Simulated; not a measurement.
# TeF2, r2SCAN: a self-consistent calculation at fixed positions

Program: an electronic-structure code (development build), plane waves with its own PAW datasets. The system is an isolated atom, molecule or cluster in a periodic box.

## Input

Lengths are in Å, energies in eV and positions fractional. Keys for the starting density, mixing and convergence are left out.

```yaml
crystal:
  lattice:
    - [11.50188, 0.0, 0.0]
    - [0.0, 12.107914, 0.0]
    - [0.0, 0.0, 11.904862]
  atoms:
    - { symbol: Te, position: [0.433299756, 0.470772331, 0.498313979], spin: 2.0 }
    - { symbol: F, position: [0.566700244, 0.404260868, 0.414096457] }
    - { symbol: F, position: [0.484167026, 0.595739132, 0.585903543] }
kpoints:
  mp_grid: { grid: [1, 1, 1], shift: [0.0, 0.0, 0.0] }
magnetization:
  spin_polarized: true
scf:
  occupations: { method: fermi_dirac }
hamiltonian:
  pseudopotentials: { kind: paw }
  xc: r2scan
basis:
  ecutwfc: 500
```

## Result

- Free energy: -8611.9878 eV per cell, -2870.6626 eV per atom (its zero depends on the PAW datasets)
- Energy extrapolated to zero smearing: -8611.9877 eV per cell
- Valence electrons: 30
- k-points at the start of the run: 1
- Spin: collinear, with every site's spin moment under 0.01 μB

Electrons near each atom are the smooth valence density's integral over a sphere (radii in Å: Te 1.40, F 0.96). The spheres may overlap, only waves up to 11 Å⁻¹ are summed, and the values aren't ionic charges.

| Atom | Electrons |
|---|---|
| Te 1 | 14.09 |
| F 2 | 6.66 |
| F 3 | 6.70 |

Long-wave Fourier components of the smooth valence density, as its integral over the cell times exp(-iG·r), in electrons:

| h k l | d, Å | Re | Im |
|---|---|---|---|
| 0 1 0 | 12.108 | -26.4 | -2.75 |
| 0 0 1 | 11.905 | -27.1 | -0.17 |
| 1 0 0 | 11.502 | -27.1 | -3.90 |
| 0 1 1 | 8.489 | 19.9 | 2.83 |
| 0 1 -1 | 8.489 | 27.9 | 2.45 |
| 1 1 0 | 8.339 | 24.8 | 6.10 |
| 1 -1 0 | 8.339 | 22.9 | 1.90 |
| 1 0 1 | 8.272 | 26.2 | 3.84 |
| 1 0 -1 | 8.272 | 22.7 | 4.16 |
| 1 1 1 | 6.830 | -19.9 | -6.67 |
| 1 1 -1 | 6.830 | -24.6 | -5.55 |
| 1 -1 1 | 6.830 | -26.0 | -1.25 |
| 1 -1 -1 | 6.830 | -15.8 | -2.74 |
| 0 2 0 | 6.054 | 17.3 | 4.84 |

This state isn't known to be the ground state.
